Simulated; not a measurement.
# O4Cs4Cu4, r2SCAN +U: a self-consistent calculation at fixed positions

Program: an electronic-structure code (development build), plane waves with its own PAW datasets. The cell matches entry 1536681 of the Crystallography Open Database, at 1.028 times its volume per atom.

## Input

Lengths are in Å, energies in eV and positions fractional. Keys for the starting density, mixing and convergence are left out.

```yaml
crystal:
  lattice:
    - [-10.2643504, 0.0, 0.0]
    - [0.0, -5.1654748, 2.97627817]
    - [0.0, 5.1654748, 2.97627817]
  atoms:
    - { symbol: O, position: [0.375, 0.1337, 0.8679] }
    - { symbol: O, position: [0.875, 0.1337, 0.8679] }
    - { symbol: O, position: [0.125, 0.8679, 0.1337] }
    - { symbol: O, position: [0.625, 0.8679, 0.1337] }
    - { symbol: Cs, position: [0.375, 0.6725, 0.3275] }
    - { symbol: Cs, position: [0.875, 0.6725, 0.3275] }
    - { symbol: Cs, position: [0.125, 0.3275, 0.6725] }
    - { symbol: Cs, position: [0.625, 0.3275, 0.6725] }
    - { symbol: Cu, position: [0.0, 0.0062, 0.0062] }
    - { symbol: Cu, position: [0.5, 0.0062, 0.0062] }
    - { symbol: Cu, position: [0.25, 0.0062, 0.0062] }
    - { symbol: Cu, position: [0.75, 0.0062, 0.0062] }
kpoints:
  mp_grid: { grid: [2, 4, 4], shift: [0.5, 0.5, 0.5] }
magnetization:
  spin_polarized: true
scf:
  occupations: { method: gaussian, width: 0.0695 }
hamiltonian:
  pseudopotentials: { kind: paw }
  xc: r2scan
  hubbard:
    projectors: all-electron-ortho-atomic
    sites: [{ species: Cu, l: d, u_eff: 3.49 }]
basis:
  ecutwfc: 500
```

## Result

- Free energy: -51543.1452 eV per cell, -4295.2621 eV per atom (its zero depends on the PAW datasets)
- Energy extrapolated to zero smearing: -51543.1452 eV per cell
- Valence electrons: 136
- k-points at the start of the run: 6
- Spin: collinear, with every site's spin moment under 0.01 μB

Electrons near each atom are the smooth valence density's integral over a sphere (radii in Å: O 0.95, Cs 1.40, Cu 1.40). The spheres may overlap, only waves up to 11 Å⁻¹ are summed, and the values aren't ionic charges.

| Atom | Electrons |
|---|---|
| O 1 | 5.62 |
| O 2 | 5.62 |
| O 3 | 5.62 |
| O 4 | 5.62 |
| Cs 5 | 6.71 |
| Cs 6 | 6.71 |
| Cs 7 | 6.71 |
| Cs 8 | 6.71 |
| Cu 9 | 18.99 |
| Cu 10 | 18.99 |
| Cu 11 | 18.99 |
| Cu 12 | 18.99 |

Long-wave Fourier components of the smooth valence density, as the integral over the cell of the density times exp(-iG·r), in electrons:

| h k l | d, Å | Re | Im |
|---|---|---|---|
| 0 1 -1 | 5.165 | 52.9 | 0.00 |
| 0 0 1 | 5.158 | 72.8 | -2.76 |
| 0 1 0 | 5.158 | 72.8 | -2.76 |
| 2 1 -1 | 3.641 | 34.1 | 0.00 |
| 2 -1 1 | 3.641 | -34.1 | 0.00 |
| 2 0 1 | 3.638 | -0.33 | 0.07 |
| 2 0 -1 | 3.638 | 0.33 | 0.07 |
| 2 1 0 | 3.638 | 0.33 | -0.07 |
| 2 -1 0 | 3.638 | -0.33 | -0.07 |
| 0 1 -2 | 2.981 | 55.2 | 2.20 |
| 0 2 -1 | 2.981 | 55.2 | -2.20 |
| 0 1 1 | 2.976 | 87.3 | -4.71 |
| 0 2 -2 | 2.583 | 35.3 | 0.00 |
| 0 0 2 | 2.579 | 47.5 | -4.18 |

This state isn't known to be the ground state.
